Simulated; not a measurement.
# PtSr, PBE: a self-consistent calculation at fixed positions

Program: an electronic-structure code (development build), plane waves with its own PAW datasets. The system is an isolated atom, molecule or cluster in a periodic box.

## Input

Lengths are in Å, energies in eV and positions fractional. Keys for the starting density, mixing and convergence are left out.

```yaml
crystal:
  lattice:
    - [11.04865, 0.0, 0.0]
    - [0.0, 9.673145, 0.0]
    - [0.0, 0.0, 12.211571]
  atoms:
    - { symbol: Pt, position: [0.284025, 0.40779, 0.537135] }
    - { symbol: Sr, position: [0.055273, 0.528015, 0.714463] }
kpoints:
  mp_grid: { grid: [1, 1, 1], shift: [0.0, 0.0, 0.0] }
magnetization:
  spin_polarized: false
scf:
  occupations: { method: fermi_dirac }
  lower_state_search: "off"
hamiltonian:
  pseudopotentials: { kind: paw }
  xc: pbe
basis:
  ecutwfc: 420
```

## Result

- Free energy: -16062.2624 eV per cell, -8031.1312 eV per atom (its zero depends on the PAW datasets)
- Energy extrapolated to zero smearing: -16062.0991 eV per cell
- Valence electrons: 28
- k-points at the start of the run: 1
- Spin: not polarised

Electrons near each atom are the smooth valence density's integral over a sphere (radii in Å: Pt 1.40, Sr 1.40). The spheres may overlap, only waves up to 11 Å⁻¹ are summed, and the values aren't ionic charges.

| Atom | Electrons |
|---|---|
| Pt 1 | 16.60 |
| Sr 2 | 7.87 |

Long-wave Fourier components of the smooth valence density, as its integral over the cell times exp(-iG·r), in electrons:

| h k l | d, Å | Re | Im |
|---|---|---|---|
| 0 0 1 | 12.212 | -19.3 | 12.9 |
| 1 0 0 | 11.049 | 4.55 | -20.3 |
| 0 1 0 | 9.673 | -23.1 | -8.04 |
| 1 0 1 | 8.193 | 8.41 | 23.6 |
| 1 0 -1 | 8.193 | -4.97 | 10.2 |
| 0 1 1 | 7.582 | 16.3 | -2.49 |
| 0 1 -1 | 7.582 | 14.7 | 19.8 |
| 1 1 0 | 7.278 | -13.0 | 19.6 |
| 1 -1 0 | 7.278 | 3.95 | 13.2 |
| 1 1 1 | 6.252 | -0.17 | -23.3 |
| 1 1 -1 | 6.252 | 14.4 | -7.65 |
| 1 -1 1 | 6.252 | -13.4 | -16.1 |
| 1 -1 -1 | 6.252 | -5.46 | -6.86 |
| 0 0 2 | 6.106 | 7.43 | -10.6 |

This state isn't known to be the ground state.
